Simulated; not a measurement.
# Ca2Ti2Si2O10, a composed functional: a self-consistent calculation at fixed positions

Program: an electronic-structure code (development build), plane waves with its own PAW datasets. The cell matches entry 9001324 of the Crystallography Open Database, at 1.016 times its volume per atom.

## Input

Lengths are in Å, energies in eV and positions fractional. Keys for the starting density, mixing and convergence are left out.

```yaml
crystal:
  lattice:
    - [3.28699481, 4.36925507, 0.0]
    - [3.28699481, -4.36925507, 0.0]
    - [2.85380921, 0.0, -6.47352491]
  atoms:
    - { symbol: Ca, position: [0.1681, 0.8319, 0.25] }
    - { symbol: Ca, position: [0.8319, 0.1681, 0.75] }
    - { symbol: Ti, position: [0.5, 0.5, 0.0] }
    - { symbol: Ti, position: [0.5, 0.5, 0.5] }
    - { symbol: Si, position: [0.183, 0.817, 0.75] }
    - { symbol: Si, position: [0.817, 0.183, 0.25] }
    - { symbol: O, position: [0.5706, 0.4294, 0.75] }
    - { symbol: O, position: [0.4294, 0.5706, 0.25] }
    - { symbol: O, position: [0.252, 0.1188, 0.5893] }
    - { symbol: O, position: [0.8812, 0.748, 0.9107] }
    - { symbol: O, position: [0.748, 0.8812, 0.4107] }
    - { symbol: O, position: [0.1188, 0.252, 0.0893] }
    - { symbol: O, position: [0.392, 0.8128, 0.8823] }
    - { symbol: O, position: [0.1872, 0.608, 0.6177] }
    - { symbol: O, position: [0.608, 0.1872, 0.1177] }
    - { symbol: O, position: [0.8128, 0.392, 0.3823] }
kpoints:
  mp_grid: { grid: [4, 4, 3], shift: [0.5, 0.5, 0.0] }
magnetization:
  spin_polarized: false
scf:
  occupations: { method: fermi_dirac }
  lower_state_search: "off"
hamiltonian:
  pseudopotentials: { kind: paw }
  xc: { exchange: r2scan, correlation: pbe }
total_charge: -2
basis:
  ecutwfc: 500
```

## Result

- Free energy: -15622.1435 eV per cell, -976.3840 eV per atom (its zero depends on the PAW datasets)
- Energy extrapolated to zero smearing: -15621.9960 eV per cell
- Valence electrons: 114
- k-points at the start of the run: 16
- Spin: not polarised

Electrons near each atom are the smooth valence density's integral over a sphere (radii in Å: Ca 1.40, Ti 1.40, Si 1.40, O 0.95). The spheres may overlap, only waves up to 11 Å⁻¹ are summed, and the values aren't ionic charges.

| Atom | Electrons |
|---|---|
| Ca 1 | 8.56 |
| Ca 2 | 8.56 |
| Ti 3 | 12.21 |
| Ti 4 | 12.21 |
| Si 5 | 7.14 |
| Si 6 | 7.14 |
| O 7 | 5.89 |
| O 8 | 5.89 |
| O 9 | 5.94 |
| O 10 | 5.94 |
| O 11 | 5.94 |
| O 12 | 5.94 |
| O 13 | 5.94 |
| O 14 | 5.94 |
| O 15 | 5.94 |
| O 16 | 5.94 |

Long-wave Fourier components of the smooth valence density, as its integral over the cell times exp(-iG·r), in electrons:

| h k l | d, Å | Re | Im |
|---|---|---|---|
| 0 1 0 | 4.955 | -16.3 | 0.00 |
| 1 0 0 | 4.955 | -16.3 | 0.00 |
| 0 1 1 | 4.774 | 3.06 | 0.00 |
| 1 0 1 | 4.774 | -3.06 | 0.00 |
| 1 -1 0 | 4.369 | 10.6 | 0.00 |
| 1 -1 1 | 3.622 | 0.58 | 0.00 |
| 1 -1 -1 | 3.622 | -0.58 | 0.00 |
| 0 1 -1 | 3.424 | 1.47 | 0.00 |
| 1 0 -1 | 3.424 | -1.47 | 0.00 |
| 0 1 2 | 3.249 | -28.2 | 0.00 |
| 1 0 2 | 3.249 | -28.2 | 0.00 |
| 0 0 2 | 3.237 | 1.47 | 0.00 |
| 1 1 0 | 3.008 | 29.4 | 0.00 |
| 1 1 2 | 2.850 | -6.86 | 0.00 |

This state isn't known to be the ground state.
